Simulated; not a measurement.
# OPd3La, PBE: a self-consistent calculation at fixed positions

Program: an electronic-structure code (development build), plane waves with its own PAW datasets. The cell is a known structure type with other elements put in, at an estimated volume. It was generated, and needn't be a real material.

## Input

Lengths are in Å, energies in eV and positions fractional. Keys for the starting density, mixing and convergence are left out.

```yaml
crystal:
  lattice:
    - [4.230359, 0.0, 0.0]
    - [0.0, 4.230359, 0.0]
    - [0.0, 0.0, 4.230359]
  atoms:
    - { symbol: O, position: [0.5, 0.5, 0.5] }
    - { symbol: Pd, position: [0.0, 0.5, 0.5] }
    - { symbol: Pd, position: [0.5, 0.0, 0.5] }
    - { symbol: Pd, position: [0.5, 0.5, 0.0] }
    - { symbol: La, position: [0.0, 0.0, 0.0] }
kpoints:
  mp_grid: { grid: [4, 4, 4], shift: [0.0, 0.0, 0.0] }
magnetization:
  spin_polarized: false
scf:
  occupations: { method: fermi_dirac }
  lower_state_search: "off"
hamiltonian:
  pseudopotentials: { kind: paw }
  xc: pbe
basis:
  ecutwfc: 420
```

## Result

- Free energy: -27735.6053 eV per cell, -5547.1211 eV per atom (its zero depends on the PAW datasets)
- Energy extrapolated to zero smearing: -27735.5721 eV per cell
- Valence electrons: 71
- k-points at the start of the run: 10
- Spin: not polarised

Electrons near each atom are the smooth valence density's integral over a sphere (radii in Å: O 0.95, Pd 1.40, La 1.40). The spheres may overlap, only waves up to 11 Å⁻¹ are summed, and the values aren't ionic charges.

| Atom | Electrons |
|---|---|
| O 1 | 5.70 |
| Pd 2 | 17.52 |
| Pd 3 | 17.52 |
| Pd 4 | 17.52 |
| La 5 | 8.41 |

Long-wave Fourier components of the smooth valence density, as its integral over the cell times exp(-iG·r), in electrons:

| h k l | d, Å | Re | Im |
|---|---|---|---|
| 0 0 1 | 4.230 | -13.0 | 0.00 |
| 0 1 0 | 4.230 | -13.0 | 0.00 |
| 1 0 0 | 4.230 | -13.0 | 0.00 |
| 0 1 1 | 2.991 | -3.39 | 0.00 |
| 0 1 -1 | 2.991 | -3.39 | 0.00 |
| 1 0 1 | 2.991 | -3.39 | 0.00 |
| 1 0 -1 | 2.991 | -3.39 | 0.00 |
| 1 1 0 | 2.991 | -3.39 | 0.00 |
| 1 -1 0 | 2.991 | -3.39 | 0.00 |
| 1 1 1 | 2.442 | 27.7 | 0.00 |
| 1 1 -1 | 2.442 | 27.7 | 0.00 |
| 1 -1 1 | 2.442 | 27.7 | 0.00 |
| 1 -1 -1 | 2.442 | 27.7 | 0.00 |
| 0 0 2 | 2.115 | 29.1 | 0.00 |

This state isn't known to be the ground state.
